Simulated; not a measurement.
# Sc2Ge2Au2, a composed functional: a self-consistent calculation at fixed positions

Program: an electronic-structure code (development build), plane waves with its own PAW datasets. The cell is a known structure type with other elements put in, at an estimated volume, with no exact symmetry. It was generated, and needn't be a real material.

## Input

Lengths are in Å, energies in eV and positions fractional. Keys for the starting density, mixing and convergence are left out.

```yaml
crystal:
  lattice:
    - [2.19448626, 3.77821653, 0.00310865]
    - [-2.19579287, 3.7789711, 0.01913341]
    - [-0.02546289, 0.02040526, 6.92395128]
  atoms:
    - { symbol: Sc, position: [0.992707, 0.972997, 0.992797] }
    - { symbol: Sc, position: [0.004989, 0.981169, 0.479878] }
    - { symbol: Ge, position: [0.354961, 0.326712, 0.303344] }
    - { symbol: Ge, position: [0.718778, 0.644535, 0.824103] }
    - { symbol: Au, position: [0.318788, 0.309395, 0.726203] }
    - { symbol: Au, position: [0.662717, 0.693485, 0.239606] }
kpoints:
  mp_grid: { grid: [5, 5, 3], shift: [0.5, 0.0, 0.5] }
magnetization:
  spin_polarized: false
scf:
  occupations: { method: fermi_dirac }
  lower_state_search: "off"
hamiltonian:
  pseudopotentials: { kind: paw }
  xc: { exchange: { slater: 0.64, rpbe: 0.36 }, correlation: vwn5 }
basis:
  ecutwfc: 420
```

## Result

- Free energy: -38767.2954 eV per cell, -6461.2159 eV per atom (its zero depends on the PAW datasets)
- Energy extrapolated to zero smearing: -38767.2702 eV per cell
- Valence electrons: 88
- k-points at the start of the run: 38
- Spin: not polarised

Electrons near each atom are the smooth valence density's integral over a sphere (radii in Å: Sc 1.40, Ge 1.40, Au 1.40). The spheres may overlap, only waves up to 11 Å⁻¹ are summed, and the values aren't ionic charges.

| Atom | Electrons |
|---|---|
| Sc 1 | 9.55 |
| Sc 2 | 9.48 |
| Ge 3 | 13.22 |
| Ge 4 | 13.23 |
| Au 5 | 18.00 |
| Au 6 | 18.08 |

Long-wave Fourier components of the smooth valence density, as the integral over the cell of the density times exp(-iG·r), in electrons:

| h k l | d, Å | Re | Im |
|---|---|---|---|
| 0 0 1 | 6.924 | 0.17 | -1.56 |
| 0 1 0 | 3.797 | -6.85 | 1.21 |
| 1 0 0 | 3.796 | -6.91 | 1.44 |
| 1 1 0 | 3.779 | -15.1 | 3.04 |
| 0 0 2 | 3.462 | -26.1 | 11.8 |
| 0 1 1 | 3.342 | 7.12 | 7.69 |
| 1 0 -1 | 3.333 | -4.03 | 5.25 |
| 1 1 1 | 3.325 | -4.21 | -11.1 |
| 1 0 1 | 3.324 | 7.22 | 15.1 |
| 0 1 -1 | 3.316 | -8.74 | 11.4 |
| 1 1 -1 | 3.309 | 2.38 | -4.32 |
| 0 1 2 | 2.570 | 21.4 | -0.40 |
| 1 0 -2 | 2.562 | 29.2 | 1.60 |
| 1 1 2 | 2.560 | 30.7 | -1.97 |

This state isn't known to be the ground state.
